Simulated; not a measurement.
# Cu5Gd, PBE: a self-consistent calculation at fixed positions

Program: an electronic-structure code (development build), plane waves with its own PAW datasets. The cell is strained, with displaced atoms. It was generated, and needn't be a real material.

## Input

Lengths are in Å, energies in eV and positions fractional. Keys for the starting density, mixing and convergence are left out.

```yaml
crystal:
  lattice:
    - [5.04616, -0.038202, -0.077159]
    - [-2.556164, 4.387896, 0.050307]
    - [-0.063304, 0.011111, 4.170472]
  atoms:
    - { symbol: Cu, position: [0.340492, 0.670833, 0.007994] }
    - { symbol: Cu, position: [0.666681, 0.327245, 0.025361] }
    - { symbol: Gd, position: [0.999736, 0.012896, 0.007847] }
    - { symbol: Cu, position: [0.493214, 0.003006, 0.49683] }
    - { symbol: Cu, position: [0.492359, 0.49542, 0.493316] }
    - { symbol: Cu, position: [0.011983, 0.511415, 0.501707] }
kpoints:
  mp_grid: { grid: [4, 4, 4], shift: [0.0, 0.0, 0.5] }
magnetization:
  spin_polarized: false
scf:
  occupations: { method: fermi_dirac }
  lower_state_search: "off"
hamiltonian:
  pseudopotentials: { kind: paw }
  xc: pbe
basis:
  ecutwfc: 420
```

## Result

- Free energy: -42451.9042 eV per cell, -7075.3174 eV per atom (its zero depends on the PAW datasets)
- Energy extrapolated to zero smearing: -42451.4305 eV per cell
- Valence electrons: 113
- k-points at the start of the run: 32
- Spin: not polarised

Electrons near each atom are the smooth valence density's integral over a sphere (radii in Å: Cu 1.40, Gd 1.40). The spheres may overlap, only waves up to 11 Å⁻¹ are summed, and the values aren't ionic charges.

| Atom | Electrons |
|---|---|
| Cu 1 | 18.73 |
| Cu 2 | 18.70 |
| Gd 3 | 15.86 |
| Cu 4 | 18.77 |
| Cu 5 | 18.76 |
| Cu 6 | 18.75 |

Long-wave Fourier components of the smooth valence density, as its integral over the cell times exp(-iG·r), in electrons:

| h k l | d, Å | Re | Im |
|---|---|---|---|
| 1 -1 0 | 4.397 | -20.0 | 0.96 |
| 0 1 0 | 4.368 | -18.8 | -0.80 |
| 1 0 0 | 4.340 | -20.4 | -2.35 |
| 0 0 1 | 4.169 | -3.38 | -4.93 |
| 1 -1 -1 | 3.070 | 11.8 | 1.44 |
| 1 0 -1 | 3.043 | 8.81 | 0.55 |
| 0 1 1 | 3.023 | 9.94 | -0.07 |
| 0 1 -1 | 3.008 | 12.9 | -2.22 |
| 1 -1 1 | 2.982 | 9.02 | 2.58 |
| 1 0 1 | 2.972 | 11.3 | 4.71 |
| 1 -2 0 | 2.539 | 22.1 | 0.49 |
| 2 -1 0 | 2.522 | 22.1 | 0.92 |
| 1 1 0 | 2.506 | 22.1 | 1.51 |
| 2 -2 0 | 2.199 | 32.1 | 3.80 |

This state isn't known to be the ground state.
